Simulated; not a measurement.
# Dy2As2, PBE +U: a self-consistent calculation at fixed positions

Program: an electronic-structure code (development build), plane waves with its own PAW datasets. The cell is a known structure type with other elements put in, at an estimated volume. It was generated, and needn't be a real material.

## Input

Lengths are in Å, energies in eV and positions fractional. Keys for the starting density, mixing and convergence are left out.

```yaml
crystal:
  lattice:
    - [5.7983385, 2.89916925, 2.89916925]
    - [2.89916925, 5.7983385, 2.89916925]
    - [2.89916925, 2.89916925, 5.7983385]
  atoms:
    - { symbol: Dy, position: [0.0, 0.0, 0.0], spin: 5.0 }
    - { symbol: Dy, position: [0.5, 0.5, 0.5], spin: -5.0 }
    - { symbol: As, position: [0.25, 0.25, 0.25] }
    - { symbol: As, position: [0.75, 0.75, 0.75] }
kpoints:
  mp_grid: { grid: [5, 5, 5], shift: [0.5, 0.5, 0.5] }
magnetization:
  spin_polarized: true
scf:
  occupations: { method: fermi_dirac, width: 0.0413 }
hamiltonian:
  pseudopotentials: { kind: paw }
  xc: pbe
  hubbard:
    projectors: all-electron-ortho-atomic
    sites: [{ species: Dy, l: f, u_eff: 5.56 }]
basis:
  ecutwfc: 420
```

## Result

- Free energy: -30927.7733 eV per cell, -7731.9433 eV per atom (its zero depends on the PAW datasets)
- Energy extrapolated to zero smearing: -30927.7712 eV per cell
- Valence electrons: 70
- k-points at the start of the run: 19
- Spin: collinear
- Total spin moment of the cell: about 0.0 μB

Electrons near each atom are the smooth valence density's integral over a sphere (radii in Å: Dy 1.40, As 1.40). The spheres may overlap, only waves up to 11 Å⁻¹ are summed, and the values aren't ionic charges. The spin moments are the program's own, from other spheres that don't overlap.

| Atom | Electrons | Spin moment, μB |
|---|---|---|
| Dy 1 | 17.68 | 5.02 |
| Dy 2 | 17.68 | -5.02 |
| As 3 | 14.24 | 0.00 |
| As 4 | 14.24 | 0.00 |

Long-wave Fourier components of the smooth valence density, as its integral over the cell times exp(-iG·r), in electrons:

| h k l | d, Å | Re | Im |
|---|---|---|---|
| 0 1 1 | 3.348 | 5.12 | 0.00 |
| 1 0 1 | 3.348 | 5.12 | 0.00 |
| 1 1 0 | 3.348 | 5.12 | 0.00 |
| 2 2 2 | 3.348 | 5.15 | 0.00 |
| 1 1 2 | 2.899 | 44.0 | 0.00 |
| 1 2 1 | 2.899 | 44.0 | 0.00 |
| 2 1 1 | 2.899 | 44.0 | 0.00 |
| 0 1 -1 | 2.050 | 32.1 | 0.00 |
| 1 -1 0 | 2.050 | 32.1 | 0.00 |
| 1 0 -1 | 2.050 | 32.1 | 0.00 |
| 2 3 3 | 2.050 | 32.1 | 0.00 |
| 3 2 3 | 2.050 | 32.1 | 0.00 |
| 3 3 2 | 2.050 | 32.1 | 0.00 |
| 0 0 2 | 1.748 | 1.98 | 0.00 |

This state isn't known to be the ground state. An open f shell has many self-consistent states, and a run often ends in a higher one.
